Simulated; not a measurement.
# Fe2Sc6C8, r2SCAN: a self-consistent calculation at fixed positions

Program: an electronic-structure code (development build), plane waves with its own PAW datasets. The cell is a slab in vacuum. It was generated, and needn't be a real material.

## Input

Lengths are in Å, energies in eV and positions fractional. Keys for the starting density, mixing and convergence are left out.

```yaml
crystal:
  lattice:
    - [6.826129, 0.0, 0.0]
    - [1.492079, 4.260186, 0.0]
    - [0.0, 0.0, 23.02624877]
  atoms:
    - { symbol: Fe, position: [0.111544, 0.941486, 0.46753707] }
    - { symbol: Fe, position: [0.259402, 0.880259, 0.61491664] }
    - { symbol: Sc, position: [0.044666, 0.491891, 0.39590765] }
    - { symbol: Sc, position: [0.185783, 0.390053, 0.54224401] }
    - { symbol: Sc, position: [0.396686, 0.815546, 0.36914393] }
    - { symbol: Sc, position: [0.528109, 0.749721, 0.51325653] }
    - { symbol: Sc, position: [0.695225, 0.160402, 0.42734309] }
    - { symbol: Sc, position: [0.838999, 0.098252, 0.56857836] }
    - { symbol: C, position: [0.880844, 0.400154, 0.48989794] }
    - { symbol: C, position: [0.033885, 0.319285, 0.63085607] }
    - { symbol: C, position: [0.878748, 0.723719, 0.48782144] }
    - { symbol: C, position: [0.027865, 0.661133, 0.62851483] }
    - { symbol: C, position: [0.351502, 0.481299, 0.45175482] }
    - { symbol: C, position: [0.487165, 0.426994, 0.59482254] }
    - { symbol: C, position: [0.35137, 0.159545, 0.45049651] }
    - { symbol: C, position: [0.489638, 0.080289, 0.59309516] }
kpoints:
  mp_grid: { grid: [3, 4, 1], shift: [0.5, 0.5, 0.0] }
magnetization:
  spin_polarized: false
scf:
  occupations: { method: fermi_dirac }
  lower_state_search: "off"
hamiltonian:
  pseudopotentials: { kind: paw }
  xc: r2scan
efield:
  axis: 3
  dipole_correction: true
basis:
  ecutwfc: 500
```

## Result

- Free energy: -23823.6692 eV per cell, -1488.9793 eV per atom (its zero depends on the PAW datasets)
- Energy extrapolated to zero smearing: -23823.4511 eV per cell
- Valence electrons: 130
- k-points at the start of the run: 6
- Spin: not polarised

Electrons near each atom are the smooth valence density's integral over a sphere (radii in Å: Fe 1.40, Sc 1.40, C 1.06). The spheres may overlap, only waves up to 11 Å⁻¹ are summed, and the values aren't ionic charges.

| Atom | Electrons |
|---|---|
| Fe 1 | 15.90 |
| Fe 2 | 15.72 |
| Sc 3 | 9.47 |
| Sc 4 | 9.81 |
| Sc 5 | 9.37 |
| Sc 6 | 9.70 |
| Sc 7 | 9.58 |
| Sc 8 | 9.60 |
| C 9 | 4.06 |
| C 10 | 3.73 |
| C 11 | 4.03 |
| C 12 | 3.70 |
| C 13 | 4.03 |
| C 14 | 3.73 |
| C 15 | 4.07 |
| C 16 | 3.78 |

Long-wave Fourier components of the smooth valence density, as its integral over the cell times exp(-iG·r), in electrons:

| h k l | d, Å | Re | Im |
|---|---|---|---|
| 0 0 1 | 23.026 | -112 | 3.52 |
| 0 0 2 | 11.513 | 67.2 | -4.78 |
| 0 0 3 | 7.675 | -18.3 | 2.27 |
| 1 0 0 | 6.442 | 9.08 | -25.3 |
| 1 0 1 | 6.204 | -3.82 | 22.4 |
| 1 0 -1 | 6.204 | -13.1 | 16.8 |
| 0 0 4 | 5.757 | -14.2 | 3.65 |
| 1 0 2 | 5.622 | 0.05 | -8.13 |
| 1 0 -2 | 5.622 | 13.6 | -4.16 |
| 1 0 3 | 4.935 | 0.20 | -9.82 |
| 1 0 -3 | 4.935 | -9.97 | -4.20 |
| 0 0 5 | 4.605 | 22.3 | -10.5 |
| 1 0 4 | 4.293 | 3.18 | 20.7 |
| 1 0 -4 | 4.293 | 3.03 | 4.18 |

This state isn't known to be the ground state.
